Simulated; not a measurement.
# Pd4Zn4, r2SCAN with spin-orbit coupling: a self-consistent calculation at fixed positions

Program: an electronic-structure code (development build), plane waves with its own PAW datasets. The cell is a known structure type with other elements put in, at an estimated volume. It was generated, and needn't be a real material.

## Input

Lengths are in Å, energies in eV and positions fractional. Keys for the starting density, mixing and convergence are left out.

```yaml
crystal:
  lattice:
    - [6.037204, 0.0, 0.0]
    - [0.0, 5.511545, 0.0]
    - [0.0, 0.0, 3.328189]
  atoms:
    - { symbol: Pd, position: [0.19, 0.007, 0.25] }
    - { symbol: Pd, position: [0.81, 0.993, 0.75] }
    - { symbol: Pd, position: [0.69, 0.493, 0.75] }
    - { symbol: Pd, position: [0.31, 0.507, 0.25] }
    - { symbol: Zn, position: [0.57, 0.19, 0.25] }
    - { symbol: Zn, position: [0.43, 0.81, 0.75] }
    - { symbol: Zn, position: [0.07, 0.31, 0.75] }
    - { symbol: Zn, position: [0.93, 0.69, 0.25] }
kpoints:
  mp_grid: { grid: [3, 3, 5], shift: [0.5, 0.5, 0.0] }
magnetization:
  noncollinear: true
  spin_orbit: true
scf:
  occupations: { method: fermi_dirac, width: 0.0418 }
hamiltonian:
  pseudopotentials: { kind: paw_fr }
  xc: r2scan
basis:
  ecutwfc: 500
```

## Result

- Free energy: -41209.2450 eV per cell, -5151.1556 eV per atom (its zero depends on the PAW datasets)
- Energy extrapolated to zero smearing: -41209.2374 eV per cell
- Valence electrons: 120
- k-points at the start of the run: 12
- Spin: spinor wavefunctions, with every site's spin moment under 0.01 μB

Electrons near each atom are the smooth valence density's integral over a sphere (radii in Å: Pd 1.40, Zn 1.40). The spheres may overlap, only waves up to 11 Å⁻¹ are summed, and the values aren't ionic charges.

| Atom | Electrons |
|---|---|
| Pd 1 | 17.67 |
| Pd 2 | 17.67 |
| Pd 3 | 17.67 |
| Pd 4 | 17.67 |
| Zn 5 | 11.76 |
| Zn 6 | 11.76 |
| Zn 7 | 11.76 |
| Zn 8 | 11.76 |

Long-wave Fourier components of the smooth valence density, as the integral over the cell of the density times exp(-iG·r), in electrons:

| h k l | d, Å | Re | Im |
|---|---|---|---|
| 1 1 0 | 4.070 | 7.79 | 0.00 |
| 1 -1 0 | 4.070 | 7.79 | 0.00 |
| 2 0 0 | 3.019 | -12.7 | 0.00 |
| 1 0 1 | 2.915 | -28.3 | 0.00 |
| 1 0 -1 | 2.915 | 28.3 | 0.00 |
| 0 2 0 | 2.756 | 19.8 | 0.00 |
| 2 1 0 | 2.647 | -23.7 | 0.00 |
| 2 -1 0 | 2.647 | 23.7 | 0.00 |
| 1 1 1 | 2.576 | 25.2 | 0.00 |
| 1 1 -1 | 2.576 | -25.2 | 0.00 |
| 1 -1 1 | 2.576 | -25.2 | 0.00 |
| 1 -1 -1 | 2.576 | 25.2 | 0.00 |
| 1 2 0 | 2.507 | 5.60 | 0.00 |
| 1 -2 0 | 2.507 | -5.60 | 0.00 |

This state isn't known to be the ground state.
